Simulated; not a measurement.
# CeRh2Si2, PBE: a self-consistent calculation at fixed positions

Program: an electronic-structure code (development build), plane waves with its own PAW datasets. The cell is a known structure type with other elements put in, then strained and with its atoms displaced. It was generated, and needn't be a real material.

## Input

Lengths are in Å, energies in eV and positions fractional. Keys for the starting density, mixing and convergence are left out.

```yaml
crystal:
  lattice:
    - [-0.079477, 4.014315, 0.021812]
    - [4.046098, -0.079477, 0.01443]
    - [1.965837, 1.941007, -5.15047]
  atoms:
    - { symbol: Ce, position: [0.951517, 0.003456, 0.985081] }
    - { symbol: Rh, position: [0.831404, 0.286617, 0.494749] }
    - { symbol: Rh, position: [0.206001, 0.781027, 0.500317] }
    - { symbol: Si, position: [0.359458, 0.361413, 0.217894] }
    - { symbol: Si, position: [0.645297, 0.576172, 0.760631] }
kpoints:
  mp_grid: { grid: [5, 5, 4], shift: [0.0, 0.0, 0.0] }
magnetization:
  spin_polarized: false
scf:
  occupations: { method: fermi_dirac }
  lower_state_search: "off"
hamiltonian:
  pseudopotentials: { kind: paw }
  xc: pbe
basis:
  ecutwfc: 420
```

## Result

- Free energy: -20655.8839 eV per cell, -4131.1768 eV per atom (its zero depends on the PAW datasets)
- Energy extrapolated to zero smearing: -20655.7859 eV per cell
- Valence electrons: 54
- k-points at the start of the run: 51
- Spin: not polarised

Electrons near each atom are the smooth valence density's integral over a sphere (radii in Å: Ce 1.40, Rh 1.40, Si 1.40). The spheres may overlap, only waves up to 11 Å⁻¹ are summed, and the values aren't ionic charges.

| Atom | Electrons |
|---|---|
| Ce 1 | 9.42 |
| Rh 2 | 16.77 |
| Rh 3 | 16.66 |
| Si 4 | 4.04 |
| Si 5 | 4.13 |

Long-wave Fourier components of the smooth valence density, as its integral over the cell times exp(-iG·r), in electrons:

| h k l | d, Å | Re | Im |
|---|---|---|---|
| 0 0 1 | 5.168 | -19.7 | 0.40 |
| 0 1 0 | 3.775 | 3.12 | -0.63 |
| 0 1 1 | 3.756 | 3.78 | -0.24 |
| 1 0 0 | 3.754 | 13.4 | 0.83 |
| 1 0 1 | 3.727 | -6.51 | 3.25 |
| 1 -1 0 | 2.906 | -13.4 | -0.93 |
| 1 1 1 | 2.793 | -12.3 | 7.68 |
| 0 1 -1 | 2.632 | 4.83 | -0.45 |
| 1 0 -1 | 2.628 | -3.15 | 1.67 |
| 0 1 2 | 2.613 | 4.44 | 0.77 |
| 1 0 2 | 2.600 | 10.0 | 1.12 |
| 0 0 2 | 2.584 | 20.6 | 1.02 |
| 1 -1 -1 | 2.536 | 19.7 | 2.15 |
| 1 -1 1 | 2.530 | 20.2 | 3.10 |

This state isn't known to be the ground state.
